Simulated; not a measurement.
# Pd4I2, PBE with spin-orbit coupling: a self-consistent calculation at fixed positions

Program: an electronic-structure code (development build), plane waves with its own PAW datasets. The cell is a crystal's, with a point defect. It was generated, and needn't be a real material.

## Input

Lengths are in Å, energies in eV and positions fractional. Keys for the starting density, mixing and convergence are left out.

```yaml
crystal:
  lattice:
    - [3.379163, -0.028945, -0.074861]
    - [-0.050128, 6.010455, -0.055243]
    - [-0.11962, -0.05097, 5.32962]
  atoms:
    - { symbol: Pd, position: [0.040426, 0.003483, 0.003711], spin: 1, spin_axis: [-0.02244, -0.00956, 0.9997] }
    - { symbol: I, position: [0.508976, 0.501286, 0.507342] }
    - { symbol: Pd, position: [0.012099, 0.357635, 0.250614], spin: 1, spin_axis: [-0.02244, -0.00956, 0.9997] }
    - { symbol: Pd, position: [0.479231, 0.148493, 0.70694], spin: 1, spin_axis: [-0.02244, -0.00956, 0.9997] }
    - { symbol: I, position: [0.01142, 0.651341, 0.755393] }
    - { symbol: Pd, position: [0.490472, 0.82592, 0.245185], spin: 1, spin_axis: [-0.02244, -0.00956, 0.9997] }
kpoints:
  mp_grid: { grid: [5, 3, 4], shift: [0.0, 0.0, 0.0] }
magnetization:
  noncollinear: true
  spin_orbit: true
scf:
  occupations: { method: cold, width: 0.0366 }
hamiltonian:
  pseudopotentials: { kind: paw_fr }
  xc: pbe
total_charge: -2
basis:
  ecutwfc: 420
```

## Result

- Free energy: -42881.6795 eV per cell, -7146.9466 eV per atom (its zero depends on the PAW datasets)
- Energy extrapolated to zero smearing: -42881.6795 eV per cell
- Valence electrons: 108
- k-points at the start of the run: 60
- Spin: spinor wavefunctions, with every site's spin moment under 0.01 μB

Electrons near each atom are the smooth valence density's integral over a sphere (radii in Å: Pd 1.40, I 1.40). The spheres may overlap, only waves up to 11 Å⁻¹ are summed, and the values aren't ionic charges.

| Atom | Electrons |
|---|---|
| Pd 1 | 18.12 |
| I 2 | 16.58 |
| Pd 3 | 17.98 |
| Pd 4 | 17.74 |
| I 5 | 16.06 |
| Pd 6 | 17.86 |

Long-wave Fourier components of the smooth valence density, as its integral over the cell times exp(-iG·r), in electrons:

| h k l | d, Å | Re | Im |
|---|---|---|---|
| 0 1 0 | 6.009 | -0.03 | 0.47 |
| 0 0 1 | 5.325 | -1.68 | -1.82 |
| 0 1 -1 | 4.024 | 21.7 | 1.07 |
| 0 1 1 | 3.948 | 26.2 | 5.64 |
| 1 0 0 | 3.376 | -0.33 | -6.75 |
| 0 2 0 | 3.005 | 5.70 | -0.51 |
| 1 -1 0 | 2.966 | -3.25 | -1.45 |
| 1 1 0 | 2.922 | -4.77 | -5.89 |
| 1 0 -1 | 2.911 | 23.2 | -1.23 |
| 1 0 1 | 2.795 | 23.3 | -4.72 |
| 0 0 2 | 2.663 | -19.6 | -6.57 |
| 0 2 -1 | 2.639 | -34.8 | -0.30 |
| 1 -1 -1 | 2.624 | -30.8 | -0.43 |
| 1 1 -1 | 2.615 | 34.6 | -4.09 |

This state isn't known to be the ground state.
